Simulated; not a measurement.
# GeFe2, HSE06: a self-consistent calculation at fixed positions

Program: an electronic-structure code (development build), plane waves with its own PAW datasets. The cell is a known structure type with other elements put in, at an estimated volume. It was generated, and needn't be a real material.

## Input

Lengths are in Å, energies in eV and positions fractional. Keys for the starting density, mixing and convergence are left out.

```yaml
crystal:
  lattice:
    - [0.0, 3.07323773, 3.07323773]
    - [3.07323773, 0.0, 3.07323773]
    - [3.07323773, 3.07323773, 0.0]
  atoms:
    - { symbol: Ge, position: [0.0, 0.0, 0.0], spin: 0.0 }
    - { symbol: Fe, position: [0.25, 0.25, 0.25], spin: 4.0 }
    - { symbol: Fe, position: [0.75, 0.75, 0.75], spin: 4.0 }
kpoints:
  mp_grid: { grid: [5, 5, 5], shift: [0, 0, 0] }
magnetization:
  spin_polarized: true
scf:
  occupations: { method: cold, width: 0.1551 }
hamiltonian:
  pseudopotentials: { kind: paw }
  xc: hse06
basis:
  ecutwfc: 420
```

## Result

- Free energy: -13252.9664 eV per cell, -4417.6555 eV per atom (its zero depends on the PAW datasets)
- Energy extrapolated to zero smearing: -13252.9706 eV per cell
- Valence electrons: 46
- k-points at the start of the run: 10
- Spin: collinear
- Total spin moment of the cell: about 6.7 μB

Electrons near each atom are the smooth valence density's integral over a sphere (radii in Å: Ge 1.40, Fe 1.40). The spheres may overlap, only waves up to 11 Å⁻¹ are summed, and the values aren't ionic charges. The spin moments are the program's own, from other spheres that don't overlap.

| Atom | Electrons | Spin moment, μB |
|---|---|---|
| Ge 1 | 13.06 | -0.11 |
| Fe 2 | 15.10 | 3.43 |
| Fe 3 | 15.10 | 3.43 |

Long-wave Fourier components of the smooth valence density, as the integral over the cell of the density times exp(-iG·r), in electrons:

| h k l | d, Å | Re | Im |
|---|---|---|---|
| 0 0 1 | 3.549 | 10.6 | 0.00 |
| 0 1 0 | 3.549 | 10.6 | 0.00 |
| 1 0 0 | 3.549 | 10.6 | 0.00 |
| 1 1 1 | 3.549 | 10.6 | 0.00 |
| 0 1 1 | 3.073 | -13.1 | 0.00 |
| 1 0 1 | 3.073 | -13.1 | 0.00 |
| 1 1 0 | 3.073 | -13.1 | 0.00 |
| 0 1 -1 | 2.173 | 25.9 | 0.00 |
| 1 0 -1 | 2.173 | 25.9 | 0.00 |
| 1 1 2 | 2.173 | 25.8 | 0.00 |
| 1 -1 0 | 2.173 | 25.8 | 0.00 |
| 1 2 1 | 2.173 | 25.9 | 0.00 |
| 2 1 1 | 2.173 | 25.9 | 0.00 |
| 0 1 2 | 1.853 | 6.76 | 0.00 |

This state isn't known to be the ground state.
